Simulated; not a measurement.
# Ga4Cl4Te4, PBE: a self-consistent calculation at fixed positions

Program: an electronic-structure code (development build), plane waves with its own PAW datasets. The cell is disordered. It was generated, and needn't be a real material.

## Input

Lengths are in Å, energies in eV and positions fractional. Keys for the starting density, mixing and convergence are left out.

```yaml
crystal:
  lattice:
    - [5.714549, 0.070642, 0.014666]
    - [1.163205, 7.452556, -0.049087]
    - [0.027438, -1.261922, 8.232827]
  atoms:
    - { symbol: Ga, position: [0.776378, 0.060947, 0.605666] }
    - { symbol: Ga, position: [0.831013, 0.456178, 0.737623] }
    - { symbol: Ga, position: [0.246937, 0.692044, 0.109344] }
    - { symbol: Ga, position: [0.546454, 0.957881, 0.283631] }
    - { symbol: Cl, position: [0.097022, 0.710815, 0.614226] }
    - { symbol: Cl, position: [0.333689, 0.447245, 0.795743] }
    - { symbol: Cl, position: [0.459293, 0.255863, 0.086523] }
    - { symbol: Cl, position: [0.5768, 0.706708, 0.528632] }
    - { symbol: Te, position: [0.797402, 0.877923, 0.928874] }
    - { symbol: Te, position: [0.187635, 0.326799, 0.418161] }
    - { symbol: Te, position: [0.784999, 0.532843, 0.18678] }
    - { symbol: Te, position: [0.276271, 0.047582, 0.782935] }
kpoints:
  mp_grid: { grid: [3, 3, 3], shift: [0.5, 0.5, 0.0] }
magnetization:
  spin_polarized: false
scf:
  occupations: { method: fermi_dirac }
  lower_state_search: "off"
hamiltonian:
  pseudopotentials: { kind: paw }
  xc: pbe
basis:
  ecutwfc: 420
```

## Result

- Free energy: -47368.9738 eV per cell, -3947.4145 eV per atom (its zero depends on the PAW datasets)
- Energy extrapolated to zero smearing: -47368.8107 eV per cell
- Valence electrons: 144
- k-points at the start of the run: 14
- Spin: not polarised

Electrons near each atom are the smooth valence density's integral over a sphere (radii in Å: Ga 1.40, Cl 1.28, Te 1.40). The spheres may overlap, only waves up to 11 Å⁻¹ are summed, and the values aren't ionic charges.

| Atom | Electrons |
|---|---|
| Ga 1 | 11.56 |
| Ga 2 | 11.54 |
| Ga 3 | 11.52 |
| Ga 4 | 11.56 |
| Cl 5 | 6.12 |
| Cl 6 | 6.15 |
| Cl 7 | 6.11 |
| Cl 8 | 6.13 |
| Te 9 | 13.90 |
| Te 10 | 13.83 |
| Te 11 | 13.86 |
| Te 12 | 13.80 |

Long-wave Fourier components of the smooth valence density, as its integral over the cell times exp(-iG·r), in electrons:

| h k l | d, Å | Re | Im |
|---|---|---|---|
| 0 0 1 | 8.224 | 1.61 | 8.15 |
| 0 1 0 | 7.344 | 0.80 | 6.37 |
| 0 1 -1 | 5.968 | -6.33 | 1.96 |
| 1 0 0 | 5.633 | -2.39 | 6.34 |
| 0 1 1 | 5.091 | 5.50 | 26.9 |
| 1 1 0 | 4.886 | -26.2 | 3.03 |
| 1 0 1 | 4.715 | -5.61 | 15.5 |
| 1 0 -1 | 4.582 | -1.11 | -11.0 |
| 1 1 -1 | 4.354 | 7.78 | -4.50 |
| 1 -1 0 | 4.144 | -4.20 | 2.15 |
| 0 0 2 | 4.112 | -17.2 | -10.4 |
| 1 1 1 | 4.062 | 6.47 | 15.8 |
| 1 -1 1 | 3.879 | 8.22 | -9.72 |
| 0 1 -2 | 3.858 | -7.37 | -6.90 |

This state isn't known to be the ground state.
